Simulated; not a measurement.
# Yb2Ni2Sn2, PBE: a self-consistent calculation at fixed positions

Program: an electronic-structure code (development build), plane waves with its own PAW datasets. The cell is a known structure type with other elements put in, then strained and with its atoms displaced. It was generated, and needn't be a real material.

## Input

Lengths are in Å, energies in eV and positions fractional. Keys for the starting density, mixing and convergence are left out.

```yaml
crystal:
  lattice:
    - [2.247194, 3.996261, -0.001127]
    - [-2.311996, 4.033675, -0.000324]
    - [-0.001292, -0.001348, 7.663475]
  atoms:
    - { symbol: Yb, position: [0.985686, 0.067717, 0.234372] }
    - { symbol: Yb, position: [0.995915, 0.98227, 0.743749] }
    - { symbol: Ni, position: [0.353226, 0.309617, 0.087481] }
    - { symbol: Ni, position: [0.697385, 0.619217, 0.576871] }
    - { symbol: Sn, position: [0.365222, 0.315532, 0.536337] }
    - { symbol: Sn, position: [0.712965, 0.65196, 0.026726] }
kpoints:
  mp_grid: { grid: [5, 5, 3], shift: [0.5, 0.0, 0.0] }
magnetization:
  spin_polarized: true
scf:
  occupations: { method: fermi_dirac }
hamiltonian:
  pseudopotentials: { kind: paw }
  xc: pbe
basis:
  ecutwfc: 420
```

## Result

- Free energy: -51319.6842 eV per cell, -8553.2807 eV per atom (its zero depends on the PAW datasets)
- Energy extrapolated to zero smearing: -51319.5085 eV per cell
- Valence electrons: 112
- k-points at the start of the run: 38
- Spin: collinear, with every site's spin moment under 0.01 μB

Electrons near each atom are the smooth valence density's integral over a sphere (radii in Å: Yb 1.40, Ni 1.38, Sn 1.40). The spheres may overlap, only waves up to 11 Å⁻¹ are summed, and the values aren't ionic charges.

| Atom | Electrons |
|---|---|
| Yb 1 | 22.07 |
| Yb 2 | 22.03 |
| Ni 3 | 17.51 |
| Ni 4 | 17.47 |
| Sn 5 | 12.34 |
| Sn 6 | 12.37 |

Long-wave Fourier components of the smooth valence density, as its integral over the cell times exp(-iG·r), in electrons:

| h k l | d, Å | Re | Im |
|---|---|---|---|
| 0 0 1 | 7.663 | 0.90 | -0.16 |
| 1 1 0 | 4.015 | 11.5 | -3.00 |
| 0 1 0 | 3.992 | 9.35 | -10.6 |
| 1 0 0 | 3.937 | 14.5 | 6.70 |
| 0 0 2 | 3.832 | -3.29 | -38.6 |
| 1 1 -1 | 3.557 | -3.88 | 4.44 |
| 1 1 1 | 3.556 | -1.19 | 9.01 |
| 0 1 1 | 3.541 | -13.8 | -6.10 |
| 0 1 -1 | 3.541 | 22.1 | -4.93 |
| 1 0 -1 | 3.502 | 9.86 | -7.94 |
| 1 0 1 | 3.501 | -6.72 | -4.91 |
| 1 1 -2 | 2.772 | -44.0 | -7.35 |
| 1 1 2 | 2.771 | -43.2 | 11.3 |
| 0 1 2 | 2.765 | -49.5 | 14.6 |

This state isn't known to be the ground state.
